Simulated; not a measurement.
# O8Li2Fe2P2, LDA: a self-consistent calculation at fixed positions

Program: an electronic-structure code (development build), plane waves with its own PAW datasets. The cell is strained, with displaced atoms. It was generated, and needn't be a real material.

## Input

Lengths are in Å, energies in eV and positions fractional. Keys for the starting density, mixing and convergence are left out.

```yaml
crystal:
  lattice:
    - [2.767084, 4.093049, 0.012608]
    - [2.712337, -4.056428, -0.074104]
    - [0.068569, -0.064676, -5.879011]
  atoms:
    - { symbol: O, position: [0.73898, 0.790409, 0.744376] }
    - { symbol: O, position: [0.31471, 0.241246, 0.238235] }
    - { symbol: O, position: [0.718763, 0.706353, 0.266135] }
    - { symbol: O, position: [0.265454, 0.287571, 0.754941] }
    - { symbol: Li, position: [0.704646, 0.348656, 0.743798] }
    - { symbol: Li, position: [0.355158, 0.710486, 0.231207] }
    - { symbol: Fe, position: [0.004421, 0.019002, 0.033378] }
    - { symbol: Fe, position: [0.959212, 0.974548, 0.515822] }
    - { symbol: P, position: [0.325693, 0.626518, 0.748971] }
    - { symbol: P, position: [0.660866, 0.349157, 0.254851] }
    - { symbol: O, position: [0.24559, 0.764265, 0.971011] }
    - { symbol: O, position: [0.798811, 0.26422, 0.436335] }
    - { symbol: O, position: [0.725254, 0.257496, 0.031084] }
    - { symbol: O, position: [0.279332, 0.779322, 0.530826] }
kpoints:
  mp_grid: { grid: [4, 4, 3], shift: [0.0, 0.0, 0.0] }
magnetization:
  spin_polarized: false
scf:
  occupations: { method: fermi_dirac }
  lower_state_search: "off"
hamiltonian:
  pseudopotentials: { kind: paw }
  xc: lda
basis:
  ecutwfc: 420
```

## Result

- Free energy: -15139.3108 eV per cell, -1081.3793 eV per atom (its zero depends on the PAW datasets)
- Energy extrapolated to zero smearing: -15139.1638 eV per cell
- Valence electrons: 96
- k-points at the start of the run: 26
- Spin: not polarised

Electrons near each atom are the smooth valence density's integral over a sphere (radii in Å: O 0.95, Li 1.40, Fe 1.40, P 1.39). The spheres may overlap, only waves up to 11 Å⁻¹ are summed, and the values aren't ionic charges.

| Atom | Electrons |
|---|---|
| O 1 | 5.73 |
| O 2 | 5.85 |
| O 3 | 5.79 |
| O 4 | 5.81 |
| Li 5 | 3.88 |
| Li 6 | 4.70 |
| Fe 7 | 15.83 |
| Fe 8 | 16.44 |
| P 9 | 8.23 |
| P 10 | 10.17 |
| O 11 | 5.82 |
| O 12 | 6.08 |
| O 13 | 5.97 |
| O 14 | 5.87 |

Long-wave Fourier components of the smooth valence density, as its integral over the cell times exp(-iG·r), in electrons:

| h k l | d, Å | Re | Im |
|---|---|---|---|
| 0 0 1 | 5.877 | 0.07 | -2.77 |
| 1 0 0 | 4.575 | 17.6 | 3.46 |
| 0 1 0 | 4.517 | 20.8 | 0.34 |
| 1 -1 0 | 4.074 | 20.8 | 1.63 |
| 0 1 1 | 3.637 | -5.38 | -5.17 |
| 1 0 1 | 3.623 | 3.57 | -3.61 |
| 1 0 -1 | 3.598 | -5.61 | -5.47 |
| 0 1 -1 | 3.529 | 4.61 | -3.85 |
| 1 -1 -1 | 3.383 | 3.88 | -2.40 |
| 1 -1 1 | 3.314 | -5.26 | -2.43 |
| 0 0 2 | 2.938 | 12.9 | -5.73 |
| 1 1 0 | 2.739 | 26.8 | 0.57 |
| 1 1 1 | 2.505 | -2.23 | -4.75 |
| 0 1 2 | 2.499 | 23.7 | -5.26 |

This state isn't known to be the ground state.
